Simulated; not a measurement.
# CrTi3N, a composed functional: a self-consistent calculation at fixed positions

Program: an electronic-structure code (development build), plane waves with its own PAW datasets. The cell is a known structure type with other elements put in, at an estimated volume. It was generated, and needn't be a real material.

## Input

Lengths are in Å, energies in eV and positions fractional. Keys for the starting density, mixing and convergence are left out.

```yaml
crystal:
  lattice:
    - [3.91289695, 0.0, 0.0]
    - [0.0, 3.91289695, 0.0]
    - [0.0, 0.0, 3.91289695]
  atoms:
    - { symbol: Cr, position: [0.0, 0.0, 0.0], spin: 3.0 }
    - { symbol: Ti, position: [0.0, 0.5, 0.5], spin: 1.0 }
    - { symbol: Ti, position: [0.5, 0.0, 0.5], spin: 1.0 }
    - { symbol: Ti, position: [0.5, 0.5, 0.0], spin: 1.0 }
    - { symbol: "N", position: [0.5, 0.5, 0.5] }
kpoints:
  mp_grid: { grid: [5, 5, 5], shift: [0, 0, 0] }
magnetization:
  spin_polarized: true
scf:
  occupations: { method: gaussian, width: 0.0743 }
hamiltonian:
  pseudopotentials: { kind: paw }
  xc:
    exchange: hjs_pbesol
    correlation: pbesol
    exx: { coeff: 0.337, omega: 0.273 }
basis:
  ecutwfc: 420
```

## Result

- Free energy: -11192.4804 eV per cell, -2238.4961 eV per atom (its zero depends on the PAW datasets)
- Energy extrapolated to zero smearing: -11192.4786 eV per cell
- Valence electrons: 55
- k-points at the start of the run: 10
- Spin: collinear
- Total spin moment of the cell: about 2.9 μB

Electrons near each atom are the smooth valence density's integral over a sphere (radii in Å: Cr 1.40, Ti 1.40, N 1.02). The spheres may overlap, only waves up to 11 Å⁻¹ are summed, and the values aren't ionic charges. The spin moments are the program's own, from other spheres that don't overlap.

| Atom | Electrons | Spin moment, μB |
|---|---|---|
| Cr 1 | 13.56 | 3.51 |
| Ti 2 | 11.69 | -0.21 |
| Ti 3 | 11.69 | -0.21 |
| Ti 4 | 11.69 | -0.21 |
| N 5 | 5.43 | 0.04 |

Long-wave Fourier components of the smooth valence density, as its integral over the cell times exp(-iG·r), in electrons:

| h k l | d, Å | Re | Im |
|---|---|---|---|
| 0 0 1 | 3.913 | -1.76 | 0.00 |
| 0 1 0 | 3.913 | -1.76 | 0.00 |
| 1 0 0 | 3.913 | -1.76 | 0.00 |
| 0 1 1 | 2.767 | 5.29 | 0.00 |
| 0 1 -1 | 2.767 | 5.29 | 0.00 |
| 1 0 1 | 2.767 | 5.29 | 0.00 |
| 1 0 -1 | 2.767 | 5.29 | 0.00 |
| 1 1 0 | 2.767 | 5.29 | 0.00 |
| 1 -1 0 | 2.767 | 5.29 | 0.00 |
| 1 1 1 | 2.259 | 21.4 | 0.00 |
| 1 1 -1 | 2.259 | 21.4 | 0.00 |
| 1 -1 1 | 2.259 | 21.4 | 0.00 |
| 1 -1 -1 | 2.259 | 21.4 | 0.00 |
| 0 0 2 | 1.956 | 22.4 | 0.00 |

This state isn't known to be the ground state.
